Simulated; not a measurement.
# Li8Ca4, r2SCAN: a self-consistent calculation at fixed positions

Program: an electronic-structure code (development build), plane waves with its own PAW datasets. The cell is a slab in vacuum. It was generated, and needn't be a real material.

## Input

Lengths are in Å, energies in eV and positions fractional. Keys for the starting density, mixing and convergence are left out.

```yaml
crystal:
  lattice:
    - [10.298589, 0.0, 0.0]
    - [-0.027706, -6.23816, 0.0]
    - [0.0, 0.0, 20.87742803]
  atoms:
    - { symbol: Li, position: [0.255968, 0.003536, 0.55084653] }
    - { symbol: Li, position: [0.738911, 0.993767, 0.44992009] }
    - { symbol: Li, position: [0.259187, 0.725659, 0.40713827] }
    - { symbol: Li, position: [0.749242, 0.49956, 0.46187927] }
    - { symbol: Li, position: [0.269849, 0.500004, 0.53909834] }
    - { symbol: Li, position: [0.732548, 0.748599, 0.58985158] }
    - { symbol: Ca, position: [0.079563, 0.232073, 0.57631915] }
    - { symbol: Ca, position: [0.558615, 0.239014, 0.41284853] }
    - { symbol: Ca, position: [0.468425, 0.271647, 0.59286173] }
    - { symbol: Ca, position: [0.941174, 0.256649, 0.41929352] }
    - { symbol: Li, position: [0.013103, 0.778331, 0.50252067] }
    - { symbol: Li, position: [0.522665, 0.731398, 0.49681041] }
kpoints:
  mp_grid: { grid: [2, 3, 1], shift: [0.0, 0.5, 0.0] }
magnetization:
  spin_polarized: false
scf:
  occupations: { method: fermi_dirac }
  lower_state_search: "off"
hamiltonian:
  pseudopotentials: { kind: paw }
  xc: r2scan
efield:
  axis: 3
  dipole_correction: true
  amplitude: 0.002
basis:
  ecutwfc: 500
```

## Result

- Free energy: -8919.7189 eV per cell, -743.3099 eV per atom (its zero depends on the PAW datasets)
- Energy extrapolated to zero smearing: -8919.5879 eV per cell
- Valence electrons: 64
- k-points at the start of the run: 4
- Spin: not polarised

Electrons near each atom are the smooth valence density's integral over a sphere (radii in Å: Li 1.40, Ca 1.40). The spheres may overlap, only waves up to 11 Å⁻¹ are summed, and the values aren't ionic charges.

| Atom | Electrons |
|---|---|
| Li 1 | 2.61 |
| Li 2 | 2.61 |
| Li 3 | 2.25 |
| Li 4 | 2.59 |
| Li 5 | 2.57 |
| Li 6 | 2.28 |
| Ca 7 | 8.37 |
| Ca 8 | 8.33 |
| Ca 9 | 8.29 |
| Ca 10 | 8.33 |
| Li 11 | 2.43 |
| Li 12 | 2.46 |

Long-wave Fourier components of the smooth valence density, as its integral over the cell times exp(-iG·r), in electrons:

| h k l | d, Å | Re | Im |
|---|---|---|---|
| 0 0 1 | 20.877 | -56.2 | 0.03 |
| 0 0 2 | 10.439 | 36.1 | 0.01 |
| 1 0 0 | 10.299 | -2.06 | 0.60 |
| 1 0 1 | 9.236 | 7.90 | -1.48 |
| 1 0 -1 | 9.236 | -5.49 | 0.44 |
| 1 0 2 | 7.331 | -10.8 | 1.62 |
| 1 0 -2 | 7.331 | 12.5 | -0.98 |
| 0 0 3 | 6.959 | -11.5 | -0.13 |
| 0 1 0 | 6.238 | -0.21 | -22.6 |
| 0 1 1 | 5.977 | 0.28 | 18.7 |
| 0 1 -1 | 5.977 | 0.14 | 18.9 |
| 1 0 3 | 5.766 | 10.9 | -0.86 |
| 1 0 -3 | 5.766 | -16.8 | 0.72 |
| 0 1 2 | 5.355 | -0.27 | -8.65 |

This state isn't known to be the ground state.
